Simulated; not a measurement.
# RhMn4Pd3, r2SCAN: a self-consistent calculation at fixed positions

Program: an electronic-structure code (development build), plane waves with its own PAW datasets. The cell is a stack of two films. It was generated, and needn't be a real material.

## Input

Lengths are in Å, energies in eV and positions fractional. Keys for the starting density, mixing and convergence are left out.

```yaml
crystal:
  lattice:
    - [3.318935, 0.019281, -0.008697]
    - [-0.017224, -2.970202, -0.03386]
    - [-0.033945, 0.147939, 12.829501]
  atoms:
    - { symbol: Rh, position: [0.247567, 0.581033, 0.154347] }
    - { symbol: Mn, position: [0.799157, 0.031158, 0.051408] }
    - { symbol: Mn, position: [0.216116, 0.293521, 0.450247] }
    - { symbol: Mn, position: [0.196938, 0.343775, 0.674677] }
    - { symbol: Mn, position: [0.235663, 0.3237, 0.901651] }
    - { symbol: Pd, position: [0.748554, 0.816874, 0.325664] }
    - { symbol: Pd, position: [0.694314, 0.837956, 0.5629] }
    - { symbol: Pd, position: [0.714082, 0.788737, 0.793682] }
kpoints:
  mp_grid: { grid: [5, 6, 2], shift: [0.0, 0.0, 0.5] }
magnetization:
  spin_polarized: false
scf:
  occupations: { method: fermi_dirac }
  lower_state_search: "off"
hamiltonian:
  pseudopotentials: { kind: paw }
  xc: r2scan
basis:
  ecutwfc: 500
```

## Result

- Free energy: -42980.1519 eV per cell, -5372.5190 eV per atom (its zero depends on the PAW datasets)
- Energy extrapolated to zero smearing: -42979.8286 eV per cell
- Valence electrons: 131
- k-points at the start of the run: 30
- Spin: not polarised

Electrons near each atom are the smooth valence density's integral over a sphere (radii in Å: Rh 1.40, Mn 1.40, Pd 1.40). The spheres may overlap, only waves up to 11 Å⁻¹ are summed, and the values aren't ionic charges.

| Atom | Electrons |
|---|---|
| Rh 1 | 16.11 |
| Mn 2 | 14.36 |
| Mn 3 | 14.31 |
| Mn 4 | 14.40 |
| Mn 5 | 14.28 |
| Pd 6 | 17.17 |
| Pd 7 | 17.43 |
| Pd 8 | 17.42 |

Long-wave Fourier components of the smooth valence density, as its integral over the cell times exp(-iG·r), in electrons:

| h k l | d, Å | Re | Im |
|---|---|---|---|
| 0 0 1 | 12.827 | -4.89 | 6.77 |
| 0 0 2 | 6.413 | 1.16 | -2.46 |
| 0 0 3 | 4.276 | -6.30 | -7.56 |
| 1 0 0 | 3.319 | 3.26 | 3.34 |
| 1 0 -1 | 3.217 | 2.42 | -1.37 |
| 1 0 1 | 3.209 | 4.46 | -6.07 |
| 0 0 4 | 3.207 | -12.4 | -10.4 |
| 0 1 0 | 2.970 | 1.32 | 7.08 |
| 1 0 -2 | 2.954 | 5.90 | -1.64 |
| 1 0 2 | 2.941 | -1.85 | -4.12 |
| 0 1 -1 | 2.908 | -9.33 | -2.26 |
| 0 1 1 | 2.878 | 7.09 | -5.60 |
| 0 1 -2 | 2.719 | 5.97 | -19.0 |
| 0 1 2 | 2.671 | 12.8 | -14.9 |

This state isn't known to be the ground state.
